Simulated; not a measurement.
# O, B3LYP: a self-consistent calculation at fixed positions

Program: an electronic-structure code (development build), plane waves with its own PAW datasets. The system is an isolated atom, molecule or cluster in a periodic box.

## Input

Lengths are in Å, energies in eV and positions fractional. Keys for the starting density, mixing and convergence are left out.

```yaml
crystal:
  lattice:
    - [7.354751, 0.0, 0.0]
    - [0.0, 7.354751, 0.0]
    - [0.0, 0.0, 7.354751]
  atoms:
    - { symbol: O, position: [0.5, 0.5, 0.5], spin: 2.0 }
kpoints:
  mp_grid: { grid: [1, 1, 1], shift: [0, 0, 0] }
magnetization:
  spin_polarized: true
scf:
  occupations: { method: fermi_dirac }
hamiltonian:
  pseudopotentials: { kind: paw }
  xc: b3lyp
basis:
  ecutwfc: 420
```

## Result

- Free energy: -564.1771 eV per cell, -564.1771 eV per atom (its zero depends on the PAW datasets)
- Energy extrapolated to zero smearing: -564.1771 eV per cell
- Valence electrons: 6
- k-points at the start of the run: 1
- Spin: collinear
- Total spin moment of the cell: about 2.0 μB

Electrons near each atom are the smooth valence density's integral over a sphere (radii in Å: O 0.95). The spheres may overlap, only waves up to 11 Å⁻¹ are summed, and the values aren't ionic charges. The spin moments are the program's own, from other spheres that don't overlap.

| Atom | Electrons | Spin moment, μB |
|---|---|---|
| O 1 | 5.03 | 2.00 |

Long-wave Fourier components of the smooth valence density, as its integral over the cell times exp(-iG·r), in electrons:

| h k l | d, Å | Re | Im |
|---|---|---|---|
| 0 0 1 | 7.355 | -5.63 | 0.00 |
| 0 1 0 | 7.355 | -5.63 | 0.00 |
| 1 0 0 | 7.355 | -5.63 | 0.00 |
| 0 1 1 | 5.201 | 5.34 | 0.00 |
| 0 1 -1 | 5.201 | 5.24 | 0.00 |
| 1 0 1 | 5.201 | 5.23 | 0.00 |
| 1 0 -1 | 5.201 | 5.34 | 0.00 |
| 1 1 0 | 5.201 | 5.34 | 0.00 |
| 1 -1 0 | 5.201 | 5.24 | 0.00 |
| 1 1 1 | 4.246 | -5.02 | 0.00 |
| 1 1 -1 | 4.246 | -5.03 | 0.00 |
| 1 -1 1 | 4.246 | -4.84 | 0.00 |
| 1 -1 -1 | 4.246 | -5.03 | 0.00 |
| 0 0 2 | 3.677 | 4.69 | 0.00 |

This state isn't known to be the ground state.
